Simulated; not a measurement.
# SmAs, a composed functional: a self-consistent calculation at fixed positions

Program: an electronic-structure code (development build), plane waves with its own PAW datasets. The cell is a known structure type with other elements put in, at an estimated volume. It was generated, and needn't be a real material.

## Input

Lengths are in Å, energies in eV and positions fractional. Keys for the starting density, mixing and convergence are left out.

```yaml
crystal:
  lattice:
    - [0.0, 2.968577, 2.968577]
    - [2.968577, 0.0, 2.968577]
    - [2.968577, 2.968577, 0.0]
  atoms:
    - { symbol: Sm, position: [0.0, 0.0, 0.0] }
    - { symbol: As, position: [0.5, 0.5, 0.5] }
kpoints:
  mp_grid: { grid: [5, 5, 5], shift: [0.0, 0.0, 0.0] }
magnetization:
  spin_polarized: false
scf:
  occupations: { method: fermi_dirac }
  lower_state_search: "off"
hamiltonian:
  pseudopotentials: { kind: paw }
  xc:
    exchange: { pbe: { weight: 1.0, kappa: 1.28, mu: 0.2302 } }
    correlation: pbesol
basis:
  ecutwfc: 420
```

## Result

- Free energy: -13147.7172 eV per cell, -6573.8586 eV per atom (its zero depends on the PAW datasets)
- Energy extrapolated to zero smearing: -13147.3147 eV per cell
- Valence electrons: 31
- k-points at the start of the run: 10
- Spin: not polarised

Electrons near each atom are the smooth valence density's integral over a sphere (radii in Å: Sm 1.40, As 1.40). The spheres may overlap, only waves up to 11 Å⁻¹ are summed, and the values aren't ionic charges.

| Atom | Electrons |
|---|---|
| Sm 1 | 13.68 |
| As 2 | 14.23 |

Long-wave Fourier components of the smooth valence density, as its integral over the cell times exp(-iG·r), in electrons:

| h k l | d, Å | Re | Im |
|---|---|---|---|
| 1 1 1 | 3.428 | -1.27 | 0.00 |
| 0 0 1 | 3.428 | -1.27 | 0.00 |
| 0 1 0 | 3.428 | -1.27 | 0.00 |
| 1 0 0 | 3.428 | -1.27 | 0.00 |
| 0 1 1 | 2.969 | 18.6 | 0.00 |
| 1 0 1 | 2.969 | 18.6 | 0.00 |
| 1 1 0 | 2.969 | 18.6 | 0.00 |
| 1 2 1 | 2.099 | 13.0 | 0.00 |
| 2 1 1 | 2.099 | 13.0 | 0.00 |
| 0 1 -1 | 2.099 | 13.0 | 0.00 |
| 1 0 -1 | 2.099 | 13.0 | 0.00 |
| 1 1 2 | 2.099 | 13.0 | 0.00 |
| 1 -1 0 | 2.099 | 13.0 | 0.00 |
| 0 1 2 | 1.790 | -2.15 | 0.00 |

A later search on this cell and these settings reached a state 3.0 meV per atom lower, so the state above isn't the ground state.
